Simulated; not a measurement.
# ClTl2O3Yb, PBE: a self-consistent calculation at fixed positions

Program: an electronic-structure code (development build), plane waves with its own PAW datasets. The cell is a crystal's, with a point defect. It was generated, and needn't be a real material.

## Input

Lengths are in Å, energies in eV and positions fractional. Keys for the starting density, mixing and convergence are left out.

```yaml
crystal:
  lattice:
    - [3.75224, -0.003956, 0.074934]
    - [-0.003956, 3.887756, -0.155257]
    - [0.173399, -0.359269, 9.072459]
  atoms:
    - { symbol: Cl, position: [0.006665, 0.000634, 0.505264] }
    - { symbol: Tl, position: [0.499211, 0.49525, 0.715899] }
    - { symbol: Tl, position: [0.502132, 0.511026, 0.281796] }
    - { symbol: O, position: [0.505856, 0.997756, 0.846217] }
    - { symbol: O, position: [0.50766, 0.993639, 0.151903] }
    - { symbol: O, position: [0.993698, 0.50098, 0.153763] }
    - { symbol: Yb, position: [0.991965, 0.994441, 0.003567] }
kpoints:
  mp_grid: { grid: [5, 5, 2], shift: [0.5, 0.0, 0.5] }
magnetization:
  spin_polarized: false
scf:
  occupations: { method: methfessel_paxton, width: 0.0298 }
  lower_state_search: "off"
hamiltonian:
  pseudopotentials: { kind: paw }
  xc: pbe
basis:
  ecutwfc: 420
```

## Result

- Free energy: -39465.8515 eV per cell, -5637.9788 eV per atom (its zero depends on the PAW datasets)
- Energy extrapolated to zero smearing: -39465.8512 eV per cell
- Valence electrons: 75
- k-points at the start of the run: 25
- Spin: not polarised

Electrons near each atom are the smooth valence density's integral over a sphere (radii in Å: Cl 1.28, Tl 1.40, O 0.95, Yb 1.40). The spheres may overlap, only waves up to 11 Å⁻¹ are summed, and the values aren't ionic charges.

| Atom | Electrons |
|---|---|
| Cl 1 | 6.12 |
| Tl 2 | 11.24 |
| Tl 3 | 11.23 |
| O 4 | 5.60 |
| O 5 | 5.62 |
| O 6 | 5.63 |
| Yb 7 | 22.08 |

Long-wave Fourier components of the smooth valence density, as its integral over the cell times exp(-iG·r), in electrons:

| h k l | d, Å | Re | Im |
|---|---|---|---|
| 0 0 1 | 9.046 | 21.3 | -5.14 |
| 0 0 2 | 4.523 | 1.95 | -6.72 |
| 0 1 0 | 3.879 | 11.4 | 1.26 |
| 1 0 0 | 3.750 | 0.93 | 1.41 |
| 0 1 -1 | 3.672 | 19.1 | -3.14 |
| 1 0 1 | 3.513 | 14.3 | -3.03 |
| 0 1 1 | 3.466 | 20.6 | 4.56 |
| 1 0 -1 | 3.417 | 13.4 | 5.79 |
| 0 1 -2 | 3.067 | 31.7 | -3.28 |
| 0 0 3 | 3.015 | 7.87 | -1.88 |
| 1 0 2 | 2.944 | 33.6 | -4.51 |
| 0 1 2 | 2.835 | 29.3 | 3.56 |
| 1 0 -2 | 2.833 | 32.1 | 5.26 |
| 1 1 0 | 2.696 | 17.9 | 0.90 |

This state isn't known to be the ground state.
